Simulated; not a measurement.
# IrO6Ti2Ca, PBEsol with spin-orbit coupling: a self-consistent calculation at fixed positions

Program: an electronic-structure code (development build), plane waves with its own PAW datasets. The cell is a known structure type with other elements put in, at an estimated volume. It was generated, and needn't be a real material.

## Input

Lengths are in Å, energies in eV and positions fractional. Keys for the starting density, mixing and convergence are left out.

```yaml
crystal:
  lattice:
    - [0.0, 3.722641, 3.722641]
    - [3.722641, 0.0, 3.722641]
    - [3.722641, 3.722641, 0.0]
  atoms:
    - { symbol: Ir, position: [0.5, 0.5, 0.5] }
    - { symbol: O, position: [0.7326, 0.2674, 0.2674] }
    - { symbol: O, position: [0.2674, 0.7326, 0.2674] }
    - { symbol: O, position: [0.2674, 0.7326, 0.7326] }
    - { symbol: O, position: [0.7326, 0.2674, 0.7326] }
    - { symbol: O, position: [0.2674, 0.2674, 0.7326] }
    - { symbol: O, position: [0.7326, 0.7326, 0.2674] }
    - { symbol: Ti, position: [0.25, 0.25, 0.25] }
    - { symbol: Ti, position: [0.75, 0.75, 0.75] }
    - { symbol: Ca, position: [0.0, 0.0, 0.0] }
kpoints:
  mp_grid: { grid: [4, 4, 4], shift: [0.0, 0.0, 0.0] }
magnetization:
  noncollinear: true
  spin_orbit: true
scf:
  occupations: { method: fermi_dirac }
hamiltonian:
  pseudopotentials: { kind: paw_fr }
  xc: pbesol
basis:
  ecutwfc: 420
```

## Result

- Free energy: -21929.4595 eV per cell, -2192.9459 eV per atom (its zero depends on the PAW datasets)
- Energy extrapolated to zero smearing: -21929.3113 eV per cell
- Valence electrons: 87
- k-points at the start of the run: 8
- Spin: spinor wavefunctions, with every site's spin moment under 0.01 μB

Electrons near each atom are the smooth valence density's integral over a sphere (radii in Å: Ir 1.40, O 0.95, Ti 1.40, Ca 1.40). The spheres may overlap, only waves up to 11 Å⁻¹ are summed, and the values aren't ionic charges.

| Atom | Electrons |
|---|---|
| Ir 1 | 19.85 |
| O 2 | 5.92 |
| O 3 | 5.92 |
| O 4 | 5.92 |
| O 5 | 5.92 |
| O 6 | 5.92 |
| O 7 | 5.92 |
| Ti 8 | 10.36 |
| Ti 9 | 10.36 |
| Ca 10 | 10.13 |

Long-wave Fourier components of the smooth valence density, as its integral over the cell times exp(-iG·r), in electrons:

| h k l | d, Å | Re | Im |
|---|---|---|---|
| 0 1 0 | 4.298 | -8.58 | 0.00 |
| 1 0 0 | 4.298 | -8.58 | 0.00 |
| 0 0 1 | 4.298 | -8.58 | 0.00 |
| 1 1 1 | 4.298 | -8.58 | 0.00 |
| 0 1 1 | 3.723 | 12.0 | 0.00 |
| 1 0 1 | 3.723 | 12.0 | 0.00 |
| 1 1 0 | 3.723 | 12.0 | 0.00 |
| 0 1 -1 | 2.632 | 18.8 | 0.00 |
| 1 0 -1 | 2.632 | 18.8 | 0.00 |
| 1 -1 0 | 2.632 | 18.8 | 0.00 |
| 1 2 1 | 2.632 | 18.8 | 0.00 |
| 2 1 1 | 2.632 | 18.8 | 0.00 |
| 1 1 2 | 2.632 | 18.8 | 0.00 |
| 1 -1 1 | 2.245 | -1.98 | 0.00 |

A later search on this cell and these settings reached a lower state, so the state above isn't the ground state.
